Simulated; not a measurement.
# SeO2, r2SCAN: a self-consistent calculation at fixed positions

Program: an electronic-structure code (development build), plane waves with its own PAW datasets. The cell is a known structure type with other elements put in, at an estimated volume. It was generated, and needn't be a real material.

## Input

Lengths are in Å, energies in eV and positions fractional. Keys for the starting density, mixing and convergence are left out.

```yaml
crystal:
  lattice:
    - [0.0, 3.030403, 3.030403]
    - [3.030403, 0.0, 3.030403]
    - [3.030403, 3.030403, 0.0]
  atoms:
    - { symbol: Se, position: [0.0, 0.0, 0.0] }
    - { symbol: O, position: [0.25, 0.25, 0.25] }
    - { symbol: O, position: [0.75, 0.75, 0.75] }
kpoints:
  mp_grid: { grid: [5, 5, 5], shift: [0.0, 0.0, 0.0] }
magnetization:
  spin_polarized: false
scf:
  occupations: { method: cold, width: 0.0606 }
  lower_state_search: "off"
hamiltonian:
  pseudopotentials: { kind: paw }
  xc: r2scan
basis:
  ecutwfc: 500
```

## Result

- Free energy: -6606.1920 eV per cell, -2202.0640 eV per atom (its zero depends on the PAW datasets)
- Energy extrapolated to zero smearing: -6606.1922 eV per cell
- Valence electrons: 28
- k-points at the start of the run: 10
- Spin: not polarised

Electrons near each atom are the smooth valence density's integral over a sphere (radii in Å: Se 1.40, O 0.95). The spheres may overlap, only waves up to 11 Å⁻¹ are summed, and the values aren't ionic charges.

| Atom | Electrons |
|---|---|
| Se 1 | 14.05 |
| O 2 | 5.26 |
| O 3 | 5.26 |

Long-wave Fourier components of the smooth valence density, as its integral over the cell times exp(-iG·r), in electrons:

| h k l | d, Å | Re | Im |
|---|---|---|---|
| 0 0 1 | 3.499 | 11.5 | 0.00 |
| 0 1 0 | 3.499 | 11.5 | 0.00 |
| 1 0 0 | 3.499 | 11.5 | 0.00 |
| 1 1 1 | 3.499 | 11.5 | 0.00 |
| 0 1 1 | 3.030 | 1.87 | 0.00 |
| 1 0 1 | 3.030 | 1.87 | 0.00 |
| 1 1 0 | 3.030 | 1.87 | 0.00 |
| 0 1 -1 | 2.143 | 14.6 | 0.00 |
| 1 0 -1 | 2.143 | 14.6 | 0.00 |
| 1 1 2 | 2.143 | 14.6 | 0.00 |
| 1 2 1 | 2.143 | 14.6 | 0.00 |
| 1 -1 0 | 2.143 | 14.6 | 0.00 |
| 2 1 1 | 2.143 | 14.6 | 0.00 |
| 0 1 2 | 1.827 | 7.11 | 0.00 |

This state isn't known to be the ground state.
